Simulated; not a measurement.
# ThN, a composed functional: a self-consistent calculation at fixed positions

Program: an electronic-structure code (development build), plane waves with its own PAW datasets. The cell is strained, with displaced atoms. It was generated, and needn't be a real material.

## Input

Lengths are in Å, energies in eV and positions fractional. Keys for the starting density, mixing and convergence are left out.

```yaml
crystal:
  lattice:
    - [0.012101, 2.693849, 2.614269]
    - [2.622503, 0.006981, 2.619389]
    - [2.534253, 2.61072, 0.095231]
  atoms:
    - { symbol: Th, position: [0.52244, 0.496762, 0.487948] }
    - { symbol: "N", position: [0.029822, 0.035645, 0.946244] }
kpoints:
  mp_grid: { grid: [6, 6, 6], shift: [0.0, 0.0, 0.0] }
magnetization:
  spin_polarized: false
scf:
  occupations: { method: methfessel_paxton, width: 0.0292 }
  lower_state_search: "off"
hamiltonian:
  pseudopotentials: { kind: paw }
  xc: { exchange: rpbe, correlation: lyp }
basis:
  ecutwfc: 420
```

## Result

- Free energy: -13621.7031 eV per cell, -6810.8516 eV per atom (its zero depends on the PAW datasets)
- Energy extrapolated to zero smearing: -13621.7031 eV per cell
- Valence electrons: 17
- k-points at the start of the run: 112
- Spin: not polarised

Electrons near each atom are the smooth valence density's integral over a sphere (radii in Å: Th 1.40, N 1.02). The spheres may overlap, only waves up to 11 Å⁻¹ are summed, and the values aren't ionic charges.

| Atom | Electrons |
|---|---|
| Th 1 | 8.68 |
| N 2 | 4.88 |

Long-wave Fourier components of the smooth valence density, as its integral over the cell times exp(-iG·r), in electrons:

| h k l | d, Å | Re | Im |
|---|---|---|---|
| 1 1 1 | 3.042 | -0.43 | -0.09 |
| 0 1 0 | 3.031 | -0.50 | -0.87 |
| 1 0 0 | 3.019 | -0.41 | -0.10 |
| 0 0 1 | 2.895 | -0.36 | 0.86 |
| 1 0 1 | 2.647 | 6.03 | 0.29 |
| 0 1 1 | 2.570 | 5.69 | 0.60 |
| 1 1 0 | 2.567 | 5.43 | -1.54 |
| 2 1 1 | 1.876 | 2.44 | -0.61 |
| 1 -1 0 | 1.872 | 2.49 | -0.04 |
| 1 2 1 | 1.853 | 2.33 | -0.54 |
| 1 1 2 | 1.817 | 2.16 | 0.46 |
| 0 1 -1 | 1.811 | 1.93 | -0.94 |
| 1 0 -1 | 1.781 | 1.81 | -0.91 |
| 2 0 1 | 1.611 | 1.19 | -0.03 |

This state isn't known to be the ground state.
